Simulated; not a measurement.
# PrS2Rb, LDA with spin-orbit coupling: a self-consistent calculation at fixed positions

Program: an electronic-structure code (development build), plane waves with its own PAW datasets. The cell is strained, with displaced atoms. It was generated, and needn't be a real material.

## Input

Lengths are in Å, energies in eV and positions fractional. Keys for the starting density, mixing and convergence are left out.

```yaml
crystal:
  lattice:
    - [4.369341, -0.04117, -0.055985]
    - [-2.220325, 3.533328, 0.063361]
    - [-2.297787, 1.265344, 7.248048]
  atoms:
    - { symbol: Pr, position: [0.486798, 0.425202, 0.578764], spin: 2, spin_axis: [-0.2981, 0.16416, 0.94031] }
    - { symbol: S, position: [0.296153, 0.797455, 0.759849] }
    - { symbol: S, position: [0.719574, 0.206452, 0.286729] }
    - { symbol: Rb, position: [0.941344, 0.985435, 0.966095] }
kpoints:
  mp_grid: { grid: [5, 5, 3], shift: [0.0, 0.5, 0.5] }
magnetization:
  noncollinear: true
  spin_orbit: true
scf:
  occupations: { method: fermi_dirac }
hamiltonian:
  pseudopotentials: { kind: paw_fr }
  xc: lda
basis:
  ecutwfc: 420
```

## Result

- Free energy: -11673.1947 eV per cell, -2918.2987 eV per atom (its zero depends on the PAW datasets)
- Energy extrapolated to zero smearing: -11673.0445 eV per cell
- Valence electrons: 34
- k-points at the start of the run: 75
- Spin: spinor wavefunctions
- Total spin moment of the cell: about (0.1, -1.6, 1.1) μB

Electrons near each atom are the smooth valence density's integral over a sphere (radii in Å: Pr 1.40, S 1.32, Rb 1.40). The spheres may overlap, only waves up to 11 Å⁻¹ are summed, and the values aren't ionic charges. The spin moments are the program's own, under a smooth weight round each atom that overlaps its neighbours', so an atom can show some of a neighbour's spin and they needn't add up to the total.

| Atom | Electrons | Spin moment (x, y, z), μB |
|---|---|---|
| Pr 1 | 10.49 | 0.11, -1.49, 1.03 |
| S 2 | 5.61 | 0.00, 0.01, -0.01 |
| S 3 | 5.12 | 0.00, 0.06, -0.04 |
| Rb 4 | 7.59 | 0.00, 0.00, 0.00 |

Long-wave Fourier components of the smooth valence density, as its integral over the cell times exp(-iG·r), in electrons:

| h k l | d, Å | Re | Im |
|---|---|---|---|
| 0 0 1 | 7.205 | -3.04 | 6.74 |
| 1 -1 -1 | 3.707 | -1.64 | -0.35 |
| 1 0 0 | 3.618 | -3.91 | 1.27 |
| 0 0 2 | 3.603 | 1.85 | -1.81 |
| 1 -1 0 | 3.499 | 4.34 | -0.98 |
| 1 0 -1 | 3.494 | 4.24 | 3.90 |
| 0 1 0 | 3.455 | 0.92 | -2.55 |
| 0 1 1 | 3.360 | 4.89 | 2.32 |
| 1 -1 -2 | 3.125 | 14.8 | 4.19 |
| 1 0 1 | 3.023 | 14.0 | -1.13 |
| 0 1 -1 | 2.918 | 11.7 | 4.47 |
| 1 0 -2 | 2.818 | 3.26 | -4.24 |
| 1 -1 1 | 2.783 | 0.78 | 5.48 |
| 0 1 2 | 2.753 | -1.62 | 4.39 |

This state isn't known to be the ground state. An open f shell has many self-consistent states, and a run often ends in a higher one.
